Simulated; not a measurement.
# NEr, a composed functional: a self-consistent calculation at fixed positions

Program: an electronic-structure code (development build), plane waves with its own PAW datasets. The cell matches entry 9008628 of the Crystallography Open Database, at 1.049 times its volume per atom.

## Input

Lengths are in Å, energies in eV and positions fractional. Keys for the starting density, mixing and convergence are left out.

```yaml
crystal:
  lattice:
    - [0.0, 2.458658, 2.458658]
    - [2.458658, 0.0, 2.458658]
    - [2.458658, 2.458658, 0.0]
  atoms:
    - { symbol: "N", position: [0.5, 0.5, 0.5] }
    - { symbol: Er, position: [0.0, 0.0, 0.0] }
kpoints:
  mp_grid: { grid: [6, 6, 6], shift: [0.0, 0.0, 0.0] }
magnetization:
  spin_polarized: false
scf:
  occupations: { method: cold, width: 0.202 }
hamiltonian:
  pseudopotentials: { kind: paw }
  xc: { exchange: r2scan, correlation: pbe }
basis:
  ecutwfc: 500
```

## Result

- Free energy: -12482.5763 eV per cell, -6241.2882 eV per atom (its zero depends on the PAW datasets)
- Energy extrapolated to zero smearing: -12482.5376 eV per cell
- Valence electrons: 27
- k-points at the start of the run: 112 (the crystal's symmetry wasn't imposed)
- Spin: not polarised

Electrons near each atom are the smooth valence density's integral over a sphere (radii in Å: N 1.02, Er 1.40). The spheres may overlap, only waves up to 11 Å⁻¹ are summed, and the values aren't ionic charges.

| Atom | Electrons |
|---|---|
| N 1 | 4.82 |
| Er 2 | 19.99 |

Long-wave Fourier components of the smooth valence density, as its integral over the cell times exp(-iG·r), in electrons:

| h k l | d, Å | Re | Im |
|---|---|---|---|
| 0 0 1 | 2.839 | 10.6 | 0.00 |
| 0 1 0 | 2.839 | 10.6 | 0.00 |
| 1 0 0 | 2.839 | 10.6 | 0.00 |
| 1 1 1 | 2.839 | 10.6 | 0.00 |
| 0 1 1 | 2.459 | 15.4 | 0.00 |
| 1 0 1 | 2.459 | 15.4 | 0.00 |
| 1 1 0 | 2.459 | 15.4 | 0.00 |
| 0 1 -1 | 1.738 | 9.91 | 0.00 |
| 1 0 -1 | 1.738 | 9.91 | 0.00 |
| 1 1 2 | 1.738 | 9.91 | 0.00 |
| 1 2 1 | 1.738 | 9.91 | 0.00 |
| 1 -1 0 | 1.738 | 9.91 | 0.00 |
| 2 1 1 | 1.738 | 9.91 | 0.00 |
| 0 1 2 | 1.483 | 5.58 | 0.00 |

This state isn't known to be the ground state.
